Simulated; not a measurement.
# SrO3Co, PBE: a self-consistent calculation at fixed positions

Program: an electronic-structure code (development build), plane waves with its own PAW datasets. The cell is a crystal's, with a point defect. It was generated, and needn't be a real material.

## Input

Lengths are in Å, energies in eV and positions fractional. Keys for the starting density, mixing and convergence are left out.

```yaml
crystal:
  lattice:
    - [2.304151, 2.422753, 0.016242]
    - [2.404424, -2.520623, -0.05536]
    - [1.577464, -0.187331, -10.831095]
  atoms:
    - { symbol: Sr, position: [0.531874, 0.59589, 0.258539] }
    - { symbol: O, position: [0.033672, 0.054782, 0.675766] }
    - { symbol: O, position: [0.951073, 0.935072, 0.340756] }
    - { symbol: Co, position: [0.011284, 0.975686, 0.504971] }
    - { symbol: O, position: [0.472353, 0.54115, 0.52059] }
kpoints:
  mp_grid: { grid: [5, 5, 2], shift: [0.0, 0.5, 0.0] }
magnetization:
  spin_polarized: false
scf:
  occupations: { method: fermi_dirac, width: 0.063 }
hamiltonian:
  pseudopotentials: { kind: paw }
  xc: pbe
basis:
  ecutwfc: 420
```

## Result

- Free energy: -10366.9893 eV per cell, -2073.3979 eV per atom (its zero depends on the PAW datasets)
- Energy extrapolated to zero smearing: -10366.9234 eV per cell
- Valence electrons: 45
- k-points at the start of the run: 26
- Spin: not polarised

Electrons near each atom are the smooth valence density's integral over a sphere (radii in Å: Sr 1.40, O 0.95, Co 1.39). The spheres may overlap, only waves up to 11 Å⁻¹ are summed, and the values aren't ionic charges.

| Atom | Electrons |
|---|---|
| Sr 1 | 8.24 |
| O 2 | 5.24 |
| O 3 | 5.69 |
| Co 4 | 16.54 |
| O 5 | 5.33 |

Long-wave Fourier components of the smooth valence density, as the integral over the cell of the density times exp(-iG·r), in electrons:

| h k l | d, Å | Re | Im |
|---|---|---|---|
| 0 0 1 | 10.814 | -28.8 | -7.44 |
| 0 0 2 | 5.407 | 7.21 | -0.68 |
| 0 0 3 | 3.605 | -7.21 | 7.25 |
| 0 1 0 | 3.449 | 12.9 | 6.67 |
| 0 1 1 | 3.420 | -6.72 | 0.59 |
| 1 0 0 | 3.326 | 12.3 | -0.25 |
| 1 0 1 | 3.262 | -9.29 | 6.24 |
| 0 1 -1 | 3.167 | -17.7 | -7.61 |
| 1 0 -1 | 3.103 | -15.3 | -3.37 |
| 0 1 2 | 3.100 | 5.19 | 0.87 |
| 1 0 2 | 2.953 | 6.00 | -2.17 |
| 0 1 -2 | 2.748 | 9.86 | 0.15 |
| 1 0 -2 | 2.727 | 10.0 | -2.76 |
| 0 0 4 | 2.704 | 15.4 | -3.61 |

This state isn't known to be the ground state. Spin polarisation was switched off, and a magnetic state may lie much lower.
